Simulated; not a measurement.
# Na2NiO2, B3LYP: a self-consistent calculation at fixed positions

Program: an electronic-structure code (development build), plane waves with its own PAW datasets. The cell is a known structure type with other elements put in, then strained and with its atoms displaced. It was generated, and needn't be a real material.

## Input

Lengths are in Å, energies in eV and positions fractional. Keys for the starting density, mixing and convergence are left out.

```yaml
crystal:
  lattice:
    - [0.036612, 3.445905, -0.07269]
    - [3.545675, 0.036612, -0.110172]
    - [1.97006, 1.859304, -6.038131]
  atoms:
    - { symbol: Na, position: [0.637598, 0.652441, 0.681838], spin: 0.0 }
    - { symbol: Na, position: [0.353186, 0.339137, 0.305068], spin: 0.0 }
    - { symbol: Ni, position: [0.017558, 0.999094, 0.000248], spin: 2.0 }
    - { symbol: O, position: [0.875708, 0.863881, 0.256177], spin: 0.0 }
    - { symbol: O, position: [0.16373, 0.128986, 0.739039], spin: 0.0 }
kpoints:
  mp_grid: { grid: [6, 5, 3], shift: [0, 0, 0] }
magnetization:
  spin_polarized: true
scf:
  occupations: { method: fermi_dirac, width: 0.1221 }
hamiltonian:
  pseudopotentials: { kind: paw }
  xc: b3lyp
basis:
  ecutwfc: 420
```

## Result

- Free energy: -9964.7809 eV per cell, -1992.9562 eV per atom (its zero depends on the PAW datasets)
- Energy extrapolated to zero smearing: -9964.7809 eV per cell
- Valence electrons: 48
- k-points at the start of the run: 46
- Spin: collinear
- Total spin moment of the cell: about 2.0 μB

Electrons near each atom are the smooth valence density's integral over a sphere (radii in Å: Na 1.40, Ni 1.38, O 0.95). The spheres may overlap, only waves up to 11 Å⁻¹ are summed, and the values aren't ionic charges. The spin moments are the program's own, from other spheres that don't overlap.

| Atom | Electrons | Spin moment, μB |
|---|---|---|
| Na 1 | 8.32 | 0.00 |
| Na 2 | 8.30 | 0.00 |
| Ni 3 | 20.04 | 1.26 |
| O 4 | 5.93 | 0.24 |
| O 5 | 5.88 | 0.25 |

Long-wave Fourier components of the smooth valence density, as its integral over the cell times exp(-iG·r), in electrons:

| h k l | d, Å | Re | Im |
|---|---|---|---|
| 0 0 1 | 5.935 | 9.80 | -0.27 |
| 0 1 1 | 3.450 | 13.4 | -0.21 |
| 1 0 1 | 3.343 | 14.6 | -2.85 |
| 0 1 0 | 3.338 | 12.9 | 0.02 |
| 1 0 0 | 3.272 | 11.1 | -2.53 |
| 0 0 2 | 2.967 | -5.04 | -1.10 |
| 0 1 2 | 2.721 | 18.9 | 1.05 |
| 1 0 2 | 2.650 | 19.2 | 0.51 |
| 0 1 -1 | 2.562 | 18.3 | -0.14 |
| 1 0 -1 | 2.547 | 17.7 | -0.57 |
| 1 1 1 | 2.492 | 31.9 | -0.78 |
| 1 -1 0 | 2.445 | 31.5 | -2.47 |
| 1 1 2 | 2.359 | 6.68 | -2.03 |
| 1 -1 -1 | 2.272 | 6.97 | -1.01 |

This state isn't known to be the ground state.
